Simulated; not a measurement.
# TlCs2F6Bi, RPBE: a self-consistent calculation at fixed positions

Program: an electronic-structure code (development build), plane waves with its own PAW datasets. The cell is strained, with displaced atoms. It was generated, and needn't be a real material.

## Input

Lengths are in Å, energies in eV and positions fractional. Keys for the starting density, mixing and convergence are left out.

```yaml
crystal:
  lattice:
    - [-0.001667, 4.669019, 4.670646]
    - [4.67323, -0.000556, 4.669536]
    - [4.675517, 4.670196, -0.002844]
  atoms:
    - { symbol: Tl, position: [0.515414, 0.493257, 0.499273] }
    - { symbol: Cs, position: [0.260899, 0.239581, 0.258749] }
    - { symbol: Cs, position: [0.759935, 0.745821, 0.743263] }
    - { symbol: F, position: [0.776723, 0.22809, 0.239601] }
    - { symbol: F, position: [0.270576, 0.76228, 0.226736] }
    - { symbol: F, position: [0.220963, 0.783854, 0.775483] }
    - { symbol: F, position: [0.791229, 0.210433, 0.790526] }
    - { symbol: F, position: [0.238749, 0.222982, 0.771082] }
    - { symbol: F, position: [0.778364, 0.765508, 0.221856] }
    - { symbol: Bi, position: [0.037485, 0.972684, 0.996514] }
kpoints:
  mp_grid: { grid: [4, 4, 4], shift: [0.0, 0.5, 0.5] }
magnetization:
  spin_polarized: false
scf:
  occupations: { method: fermi_dirac, width: 0.0247 }
  lower_state_search: "off"
hamiltonian:
  pseudopotentials: { kind: paw }
  xc: rpbe
basis:
  ecutwfc: 420
```

## Result

- Free energy: -40100.2589 eV per cell, -4010.0259 eV per atom (its zero depends on the PAW datasets)
- Energy extrapolated to zero smearing: -40100.2589 eV per cell
- Valence electrons: 88
- k-points at the start of the run: 32
- Spin: not polarised

Electrons near each atom are the smooth valence density's integral over a sphere (radii in Å: Tl 1.40, Cs 1.40, F 0.96, Bi 1.40). The spheres may overlap, only waves up to 11 Å⁻¹ are summed, and the values aren't ionic charges.

| Atom | Electrons |
|---|---|
| Tl 1 | 11.26 |
| Cs 2 | 6.71 |
| Cs 3 | 6.71 |
| F 4 | 6.70 |
| F 5 | 6.74 |
| F 6 | 6.81 |
| F 7 | 6.73 |
| F 8 | 6.74 |
| F 9 | 6.73 |
| Bi 10 | 13.14 |

Long-wave Fourier components of the smooth valence density, as its integral over the cell times exp(-iG·r), in electrons:

| h k l | d, Å | Re | Im |
|---|---|---|---|
| 0 0 1 | 5.397 | 6.87 | -0.04 |
| 1 0 0 | 5.396 | 5.78 | -1.84 |
| 0 1 0 | 5.394 | 7.60 | 1.64 |
| 1 1 1 | 5.393 | 5.87 | -0.37 |
| 0 1 1 | 4.675 | 23.0 | 4.23 |
| 1 1 0 | 4.671 | 22.9 | -2.56 |
| 1 0 1 | 4.670 | 23.2 | -0.34 |
| 1 0 -1 | 3.306 | 12.3 | -4.65 |
| 1 1 2 | 3.304 | 12.9 | 3.21 |
| 1 -1 0 | 3.304 | 12.5 | -3.65 |
| 0 1 -1 | 3.303 | 13.0 | 0.48 |
| 1 2 1 | 3.303 | 12.6 | 1.05 |
| 2 1 1 | 3.302 | 12.5 | -0.43 |
| 0 1 2 | 2.820 | 1.39 | 1.93 |

This state isn't known to be the ground state.
